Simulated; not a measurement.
# Bi2O4HoBr, PBE: a self-consistent calculation at fixed positions

Program: an electronic-structure code (development build), plane waves with its own PAW datasets. The cell is strained, with displaced atoms. It was generated, and needn't be a real material.

## Input

Lengths are in Å, energies in eV and positions fractional. Keys for the starting density, mixing and convergence are left out.

```yaml
crystal:
  lattice:
    - [3.831123, -0.093449, 0.052012]
    - [-0.093449, 3.987849, 0.083917]
    - [0.123013, 0.19847, 9.124467]
  atoms:
    - { symbol: Bi, position: [0.513636, 0.490417, 0.721477] }
    - { symbol: Bi, position: [0.504273, 0.522119, 0.27586] }
    - { symbol: O, position: [0.502523, 0.017383, 0.8491] }
    - { symbol: O, position: [0.984784, 0.528978, 0.833158] }
    - { symbol: O, position: [0.476414, 0.010091, 0.148928] }
    - { symbol: O, position: [0.968857, 0.495361, 0.139606] }
    - { symbol: Ho, position: [0.980975, 0.976812, 0.005079] }
    - { symbol: Br, position: [0.003593, 0.00712, 0.518262] }
kpoints:
  mp_grid: { grid: [5, 5, 2], shift: [0.0, 0.5, 0.5] }
magnetization:
  spin_polarized: false
scf:
  occupations: { method: fermi_dirac }
  lower_state_search: "off"
hamiltonian:
  pseudopotentials: { kind: paw }
  xc: pbe
basis:
  ecutwfc: 420
```

## Result

- Free energy: -41166.9801 eV per cell, -5145.8725 eV per atom (its zero depends on the PAW datasets)
- Energy extrapolated to zero smearing: -41166.6398 eV per cell
- Valence electrons: 82
- k-points at the start of the run: 25
- Spin: not polarised

Electrons near each atom are the smooth valence density's integral over a sphere (radii in Å: Bi 1.40, O 0.95, Ho 1.40, Br 1.40). The spheres may overlap, only waves up to 11 Å⁻¹ are summed, and the values aren't ionic charges.

| Atom | Electrons |
|---|---|
| Bi 1 | 12.79 |
| Bi 2 | 12.68 |
| O 3 | 5.65 |
| O 4 | 5.69 |
| O 5 | 5.66 |
| O 6 | 5.68 |
| Ho 7 | 18.96 |
| Br 8 | 6.08 |

Long-wave Fourier components of the smooth valence density, as its integral over the cell times exp(-iG·r), in electrons:

| h k l | d, Å | Re | Im |
|---|---|---|---|
| 0 0 1 | 9.116 | 22.3 | 0.74 |
| 0 0 2 | 4.558 | -5.95 | -3.19 |
| 0 1 0 | 3.982 | 0.34 | 2.78 |
| 1 0 0 | 3.827 | 0.25 | 3.63 |
| 0 1 1 | 3.709 | 16.0 | 1.62 |
| 0 1 -1 | 3.591 | 13.4 | 2.61 |
| 1 0 1 | 3.565 | 13.4 | 2.66 |
| 1 0 -1 | 3.493 | 14.8 | 1.72 |
| 0 1 2 | 3.066 | 30.7 | 0.41 |
| 0 0 3 | 3.038 | 1.46 | -2.52 |
| 1 0 2 | 2.973 | 30.4 | -1.14 |
| 0 1 -2 | 2.936 | 31.5 | 1.71 |
| 1 0 -2 | 2.890 | 29.5 | 2.22 |
| 1 -1 0 | 2.829 | 13.0 | -3.76 |

This state isn't known to be the ground state.
